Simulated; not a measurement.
# Tb2F2S2, r2SCAN: a self-consistent calculation at fixed positions

Program: an electronic-structure code (development build), plane waves with its own PAW datasets. The cell is a known structure type with other elements put in, at an estimated volume. It was generated, and needn't be a real material.

## Input

Lengths are in Å, energies in eV and positions fractional. Keys for the starting density, mixing and convergence are left out.

```yaml
crystal:
  lattice:
    - [3.848761, 0.0, 0.0]
    - [0.0, 3.848761, 0.0]
    - [0.0, 0.0, 6.766639]
  atoms:
    - { symbol: Tb, position: [0.25, 0.25, 0.2303] }
    - { symbol: Tb, position: [0.75, 0.75, 0.7697] }
    - { symbol: F, position: [0.75, 0.25, 0.0] }
    - { symbol: F, position: [0.25, 0.75, 0.0] }
    - { symbol: S, position: [0.25, 0.25, 0.6478] }
    - { symbol: S, position: [0.75, 0.75, 0.3522] }
kpoints:
  mp_grid: { grid: [5, 5, 3], shift: [0.5, 0.5, 0.5] }
magnetization:
  spin_polarized: false
scf:
  occupations: { method: fermi_dirac }
  lower_state_search: standard
hamiltonian:
  pseudopotentials: { kind: paw }
  xc: r2scan
basis:
  ecutwfc: 500
```

## Result

- Free energy: -23347.2826 eV per cell, -3891.2138 eV per atom (its zero depends on the PAW datasets)
- Energy extrapolated to zero smearing: -23347.2680 eV per cell
- Valence electrons: 64
- k-points at the start of the run: 38 (the crystal's symmetry wasn't imposed)
- Spin: not polarised

Electrons near each atom are the smooth valence density's integral over a sphere (radii in Å: Tb 1.40, F 0.96, S 1.32). The spheres may overlap, only waves up to 11 Å⁻¹ are summed, and the values aren't ionic charges.

| Atom | Electrons |
|---|---|
| Tb 1 | 16.65 |
| Tb 2 | 16.65 |
| F 3 | 6.75 |
| F 4 | 6.75 |
| S 5 | 5.44 |
| S 6 | 5.44 |

Long-wave Fourier components of the smooth valence density, as its integral over the cell times exp(-iG·r), in electrons:

| h k l | d, Å | Re | Im |
|---|---|---|---|
| 0 0 1 | 6.767 | 11.2 | 0.00 |
| 1 0 0 | 3.849 | 0.05 | 0.00 |
| 0 0 2 | 3.383 | -14.6 | 0.00 |
| 0 1 1 | 3.345 | -19.6 | 0.00 |
| 0 1 -1 | 3.345 | 19.6 | 0.00 |
| 1 0 1 | 3.345 | -19.6 | 0.00 |
| 1 0 -1 | 3.345 | 19.6 | 0.00 |
| 1 1 0 | 2.721 | -15.4 | 0.00 |
| 1 -1 0 | 2.721 | 15.4 | 0.00 |
| 0 1 2 | 2.541 | -8.49 | 0.00 |
| 0 1 -2 | 2.541 | 8.49 | 0.00 |
| 1 0 2 | 2.541 | -8.52 | 0.00 |
| 1 0 -2 | 2.541 | 8.47 | 0.00 |
| 1 1 1 | 2.525 | 9.65 | 0.00 |

This state isn't known to be the ground state.
